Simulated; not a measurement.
# Ru2Sb4, PBE with spin-orbit coupling: a self-consistent calculation at fixed positions

Program: an electronic-structure code (development build), plane waves with its own PAW datasets. The cell is a known structure type with other elements put in, at an estimated volume. It was generated, and needn't be a real material.

## Input

Lengths are in Å, energies in eV and positions fractional. Keys for the starting density, mixing and convergence are left out.

```yaml
crystal:
  lattice:
    - [5.941876, 0.0, 0.0]
    - [0.0, 6.700358, 0.0]
    - [0.0, 0.0, 3.206438]
  atoms:
    - { symbol: Ru, position: [0.0, 0.0, 0.0], spin: 2, spin_axis: [0.0, 0.0, 1.0] }
    - { symbol: Ru, position: [0.5, 0.5, 0.5], spin: 2, spin_axis: [0.0, 0.0, 1.0] }
    - { symbol: Sb, position: [0.18045, 0.35889, 0.0] }
    - { symbol: Sb, position: [0.81955, 0.64111, 0.0] }
    - { symbol: Sb, position: [0.68045, 0.14111, 0.5] }
    - { symbol: Sb, position: [0.31955, 0.85889, 0.5] }
kpoints:
  mp_grid: { grid: [3, 3, 6], shift: [0.5, 0.5, 0.0] }
magnetization:
  noncollinear: true
  spin_orbit: true
scf:
  occupations: { method: gaussian, width: 0.0181 }
hamiltonian:
  pseudopotentials: { kind: paw_fr }
  xc: pbe
basis:
  ecutwfc: 420
```

## Result

- Free energy: -37709.4099 eV per cell, -6284.9016 eV per atom (its zero depends on the PAW datasets)
- Energy extrapolated to zero smearing: -37709.4099 eV per cell
- Valence electrons: 92
- k-points at the start of the run: 16
- Spin: spinor wavefunctions, with every site's spin moment under 0.01 μB

Electrons near each atom are the smooth valence density's integral over a sphere (radii in Å: Ru 1.40, Sb 1.40). The spheres may overlap, only waves up to 11 Å⁻¹ are summed, and the values aren't ionic charges.

| Atom | Electrons |
|---|---|
| Ru 1 | 15.30 |
| Ru 2 | 15.30 |
| Sb 3 | 13.24 |
| Sb 4 | 13.24 |
| Sb 5 | 13.24 |
| Sb 6 | 13.24 |

Long-wave Fourier components of the smooth valence density, as its integral over the cell times exp(-iG·r), in electrons:

| h k l | d, Å | Re | Im |
|---|---|---|---|
| 1 1 0 | 4.446 | 13.0 | 0.00 |
| 1 -1 0 | 4.446 | 13.0 | 0.00 |
| 0 2 0 | 3.350 | 13.4 | 0.00 |
| 2 0 0 | 2.971 | -3.41 | 0.00 |
| 1 2 0 | 2.918 | 30.6 | 0.00 |
| 1 -2 0 | 2.918 | -30.6 | 0.00 |
| 0 1 1 | 2.892 | -3.03 | 0.00 |
| 0 1 -1 | 2.892 | -3.03 | 0.00 |
| 1 0 1 | 2.822 | 32.7 | 0.00 |
| 1 0 -1 | 2.822 | 32.7 | 0.00 |
| 2 1 0 | 2.716 | -19.3 | 0.00 |
| 2 -1 0 | 2.716 | 19.3 | 0.00 |
| 1 1 1 | 2.601 | -21.9 | 0.00 |
| 1 1 -1 | 2.601 | -21.9 | 0.00 |

This state isn't known to be the ground state.
